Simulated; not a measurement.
# PrSe, r2SCAN +U: a self-consistent calculation at fixed positions

Program: an electronic-structure code (development build), plane waves with its own PAW datasets. The cell is a known structure type with other elements put in, then strained and with its atoms displaced. It was generated, and needn't be a real material.

## Input

Lengths are in Å, energies in eV and positions fractional. Keys for the starting density, mixing and convergence are left out.

```yaml
crystal:
  lattice:
    - [0.000632, 2.874492, 2.875986]
    - [2.879404, 0.005177, 2.87144]
    - [2.882681, 2.873223, 0.001901]
  atoms:
    - { symbol: Pr, position: [0.015347, 0.012197, 0.995204], spin: 2.0 }
    - { symbol: Se, position: [0.489083, 0.507293, 0.539922] }
kpoints:
  mp_grid: { grid: [5, 5, 5], shift: [0.0, 0.5, 0.5] }
magnetization:
  spin_polarized: true
scf:
  occupations: { method: methfessel_paxton, width: 0.1148 }
hamiltonian:
  pseudopotentials: { kind: paw }
  xc: r2scan
  hubbard:
    projectors: all-electron-ortho-atomic
    sites: [{ species: Pr, l: f, u_eff: 5.22 }]
basis:
  ecutwfc: 500
```

## Result

- Free energy: -12430.2896 eV per cell, -6215.1448 eV per atom (its zero depends on the PAW datasets)
- Energy extrapolated to zero smearing: -12430.2896 eV per cell
- Valence electrons: 29
- k-points at the start of the run: 63
- Spin: collinear
- Total spin moment of the cell: about 2.1 μB

Electrons near each atom are the smooth valence density's integral over a sphere (radii in Å: Pr 1.40, Se 1.40). The spheres may overlap, only waves up to 11 Å⁻¹ are summed, and the values aren't ionic charges. The spin moments are the program's own, from other spheres that don't overlap.

| Atom | Electrons | Spin moment, μB |
|---|---|---|
| Pr 1 | 10.50 | 2.00 |
| Se 2 | 15.39 | -0.02 |

Eigenvalues of the Hubbard occupation matrices (spin up; spin down):

- Pr 1 4f: 0.00 0.01 0.01 0.02 0.02 1.00 1.00; 0.00 0.00 0.00 0.01 0.01 0.01 0.01

Long-wave Fourier components of the smooth valence density, as the integral over the cell of the density times exp(-iG·r), in electrons:

| h k l | d, Å | Re | Im |
|---|---|---|---|
| 1 1 1 | 3.323 | -5.04 | 1.73 |
| 1 0 0 | 3.322 | -5.26 | -1.43 |
| 0 0 1 | 3.320 | -4.90 | 3.10 |
| 0 1 0 | 3.315 | -5.29 | 0.04 |
| 0 1 1 | 2.881 | 15.5 | -3.36 |
| 1 1 0 | 2.873 | 15.8 | -0.66 |
| 1 0 1 | 2.871 | 15.7 | -2.27 |
| 1 0 -1 | 2.035 | 10.1 | 2.18 |
| 1 1 2 | 2.035 | 9.49 | -3.94 |
| 1 2 1 | 2.033 | 10.1 | -2.69 |
| 2 1 1 | 2.033 | 10.2 | -1.85 |
| 1 -1 0 | 2.032 | 10.3 | 0.86 |
| 0 1 -1 | 2.029 | 10.2 | 1.35 |
| 0 1 2 | 1.737 | -4.22 | 3.44 |

This state isn't known to be the ground state. An open f shell has many self-consistent states, and a run often ends in a higher one.
